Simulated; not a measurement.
# Fe2Br4, PBE: a self-consistent calculation at fixed positions

Program: an electronic-structure code (development build), plane waves with its own PAW datasets. The cell matches entry 9009102 of the Crystallography Open Database, at 0.994 times its volume per atom.

## Input

Lengths are in Å, energies in eV and positions fractional. Keys for the starting density, mixing and convergence are left out.

```yaml
crystal:
  lattice:
    - [1.86601924, 3.23204511, 0.0]
    - [5.59805772, -3.23204511, 0.0]
    - [0.0, 0.0, 6.15686562]
  atoms:
    - { symbol: Fe, position: [0.0, 0.0, 0.0] }
    - { symbol: Fe, position: [0.5, 0.5, 0.0] }
    - { symbol: Br, position: [0.0, 0.33333, 0.25] }
    - { symbol: Br, position: [0.5, 0.83333, 0.25] }
    - { symbol: Br, position: [0.0, 0.66667, 0.75] }
    - { symbol: Br, position: [0.5, 0.16667, 0.75] }
kpoints:
  mp_grid: { grid: [5, 3, 3], shift: [0.0, 0.5, 0.5] }
magnetization:
  spin_polarized: true
scf:
  occupations: { method: fermi_dirac }
hamiltonian:
  pseudopotentials: { kind: paw }
  xc: pbe
basis:
  ecutwfc: 420
```

## Result

- Free energy: -20096.2291 eV per cell, -3349.3715 eV per atom (its zero depends on the PAW datasets)
- Energy extrapolated to zero smearing: -20096.1365 eV per cell
- Valence electrons: 60
- k-points at the start of the run: 23 (the crystal's symmetry wasn't imposed)
- Spin: collinear
- Total spin moment of the cell: about 8.0 μB

Electrons near each atom are the smooth valence density's integral over a sphere (radii in Å: Fe 1.40, Br 1.40). The spheres may overlap, only waves up to 11 Å⁻¹ are summed, and the values aren't ionic charges. The spin moments are the program's own, from other spheres that don't overlap.

| Atom | Electrons | Spin moment, μB |
|---|---|---|
| Fe 1 | 15.02 | 3.50 |
| Fe 2 | 15.02 | 3.50 |
| Br 3 | 6.10 | 0.16 |
| Br 4 | 6.10 | 0.16 |
| Br 5 | 6.10 | 0.16 |
| Br 6 | 6.10 | 0.16 |

Long-wave Fourier components of the smooth valence density, as its integral over the cell times exp(-iG·r), in electrons:

| h k l | d, Å | Re | Im |
|---|---|---|---|
| 0 0 1 | 6.157 | 28.9 | 0.00 |
| 1 -1 0 | 3.232 | 17.0 | 0.00 |
| 0 2 0 | 3.232 | 17.0 | 0.00 |
| 1 1 0 | 3.232 | 17.0 | 0.00 |
| 0 0 2 | 3.078 | 11.0 | 0.00 |
| 1 -1 1 | 2.862 | 30.9 | 0.00 |
| 1 -1 -1 | 2.862 | 13.0 | 0.00 |
| 0 2 1 | 2.862 | 30.9 | 0.00 |
| 0 2 -1 | 2.862 | 13.0 | 0.00 |
| 1 1 1 | 2.862 | 13.0 | 0.00 |
| 1 1 -1 | 2.862 | 30.9 | 0.00 |
| 1 -1 2 | 2.229 | 21.2 | 0.00 |
| 1 -1 -2 | 2.229 | 21.0 | 0.00 |
| 0 2 2 | 2.229 | 21.2 | 0.00 |

This state isn't known to be the ground state.
